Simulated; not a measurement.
# PbTiF3, a composed functional: a self-consistent calculation at fixed positions

Program: an electronic-structure code (development build), plane waves with its own PAW datasets. The cell is a known structure type with other elements put in, at an estimated volume. It was generated, and needn't be a real material.

## Input

Lengths are in Å, energies in eV and positions fractional. Keys for the starting density, mixing and convergence are left out.

```yaml
crystal:
  lattice:
    - [4.11255909, 0.0, 0.0]
    - [0.0, 4.11255909, 0.0]
    - [0.0, 0.0, 4.39523893]
  atoms:
    - { symbol: Pb, position: [0.0, 0.0, 0.0], spin: 0.0 }
    - { symbol: Ti, position: [0.5, 0.5, 0.541], spin: 1.0 }
    - { symbol: F, position: [0.5, 0.5, 0.1148], spin: 0.0 }
    - { symbol: F, position: [0.5, 0.0, 0.6208], spin: 0.0 }
    - { symbol: F, position: [0.0, 0.5, 0.6208], spin: 0.0 }
kpoints:
  mp_grid: { grid: [3, 3, 3], shift: [0, 0, 0] }
magnetization:
  spin_polarized: true
scf:
  occupations: { method: fermi_dirac }
hamiltonian:
  pseudopotentials: { kind: paw }
  xc: { exchange: pbesol, correlation: pbesol, exx: { coeff: 0.294 } }
basis:
  ecutwfc: 420
```

## Result

The hybrid ran on the mesh above. Its free energy and density were then corrected to a 5×5×4 mesh, by adding the change that a PBEsol run showed between the two meshes.

- Free energy: -16698.4589 eV per cell, -3339.6918 eV per atom (its zero depends on the PAW datasets)
- Valence electrons: 47
- Spin: collinear
- Total spin moment of the cell: about 3.0 μB

Electrons near each atom are the smooth valence density's integral over a sphere (radii in Å: Pb 1.40, Ti 1.40, F 0.96). The spheres may overlap, only waves up to 11 Å⁻¹ are summed, and the values aren't ionic charges. The spin moments are the program's own, from other spheres that don't overlap.

| Atom | Electrons | Spin moment, μB |
|---|---|---|
| Pb 1 | 11.81 | 0.21 |
| Ti 2 | 11.30 | 1.19 |
| F 3 | 6.77 | 0.04 |
| F 4 | 6.77 | 0.07 |
| F 5 | 6.77 | 0.07 |

Long-wave Fourier components of the smooth valence density, as its integral over the cell times exp(-iG·r), in electrons:

| h k l | d, Å | Re | Im |
|---|---|---|---|
| 0 0 1 | 4.395 | -3.30 | 6.78 |
| 0 1 0 | 4.113 | -5.42 | 0.00 |
| 1 0 0 | 4.113 | -5.42 | 0.00 |
| 0 1 1 | 3.003 | 10.4 | 1.77 |
| 0 1 -1 | 3.003 | 10.4 | -1.77 |
| 1 0 1 | 3.003 | 10.4 | 1.77 |
| 1 0 -1 | 3.003 | 10.4 | -1.77 |
| 1 1 0 | 2.908 | 9.07 | 0.00 |
| 1 -1 0 | 2.908 | 8.89 | 0.00 |
| 1 1 1 | 2.425 | 10.4 | -8.22 |
| 1 1 -1 | 2.425 | 10.4 | 8.22 |
| 1 -1 1 | 2.425 | 10.4 | -8.26 |
| 1 -1 -1 | 2.425 | 10.4 | 8.26 |
| 0 0 2 | 2.198 | 11.0 | -16.0 |

This state isn't known to be the ground state.
